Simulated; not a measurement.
# S2LiNb, PBE with spin-orbit coupling: a self-consistent calculation at fixed positions

Program: an electronic-structure code (development build), plane waves with its own PAW datasets. The cell is a known structure type with other elements put in, at an estimated volume. It was generated, and needn't be a real material.

## Input

Lengths are in Å, energies in eV and positions fractional. Keys for the starting density, mixing and convergence are left out.

```yaml
crystal:
  lattice:
    - [3.463543, 0.0, 0.0]
    - [-1.731771, 2.999521, 0.0]
    - [0.0, 0.0, 6.289256]
  atoms:
    - { symbol: S, position: [0.3333, 0.6667, 0.235] }
    - { symbol: S, position: [0.6667, 0.3333, 0.765] }
    - { symbol: Li, position: [0.0, 0.0, 0.5] }
    - { symbol: Nb, position: [0.0, 0.0, 0.0], spin: 1, spin_axis: [0.0, 0.0, 1.0] }
kpoints:
  mp_grid: { grid: [6, 6, 3], shift: [0.0, 0.0, 0.0] }
magnetization:
  noncollinear: true
  spin_orbit: true
scf:
  occupations: { method: fermi_dirac }
hamiltonian:
  pseudopotentials: { kind: paw_fr }
  xc: pbe
basis:
  ecutwfc: 420
```

## Result

- Free energy: -6566.8417 eV per cell, -1641.7104 eV per atom (its zero depends on the PAW datasets)
- Energy extrapolated to zero smearing: -6566.8243 eV per cell
- Valence electrons: 28
- k-points at the start of the run: 34
- Spin: spinor wavefunctions, with every site's spin moment under 0.01 μB

Electrons near each atom are the smooth valence density's integral over a sphere (radii in Å: S 1.32, Li 1.40, Nb 1.40). The spheres may overlap, only waves up to 11 Å⁻¹ are summed, and the values aren't ionic charges.

| Atom | Electrons |
|---|---|
| S 1 | 5.55 |
| S 2 | 5.55 |
| Li 3 | 2.76 |
| Nb 4 | 11.47 |

Long-wave Fourier components of the smooth valence density, as the integral over the cell of the density times exp(-iG·r), in electrons:

| h k l | d, Å | Re | Im |
|---|---|---|---|
| 0 0 1 | 6.289 | 9.34 | 0.00 |
| 0 0 2 | 3.145 | 3.29 | 0.00 |
| 0 1 0 | 2.999 | 5.98 | 0.00 |
| 1 0 0 | 2.999 | 5.98 | 0.00 |
| 1 -1 0 | 2.999 | 5.98 | 0.00 |
| 0 1 1 | 2.707 | 7.78 | 0.00 |
| 0 1 -1 | 2.707 | 0.30 | 0.00 |
| 1 0 1 | 2.707 | 0.30 | 0.00 |
| 1 0 -1 | 2.707 | 7.78 | 0.00 |
| 1 -1 1 | 2.707 | 7.78 | 0.00 |
| 1 -1 -1 | 2.707 | 0.30 | 0.00 |
| 0 1 2 | 2.171 | 7.30 | 0.00 |
| 0 1 -2 | 2.171 | 6.55 | 0.00 |
| 1 0 2 | 2.171 | 6.55 | 0.00 |

This state isn't known to be the ground state.
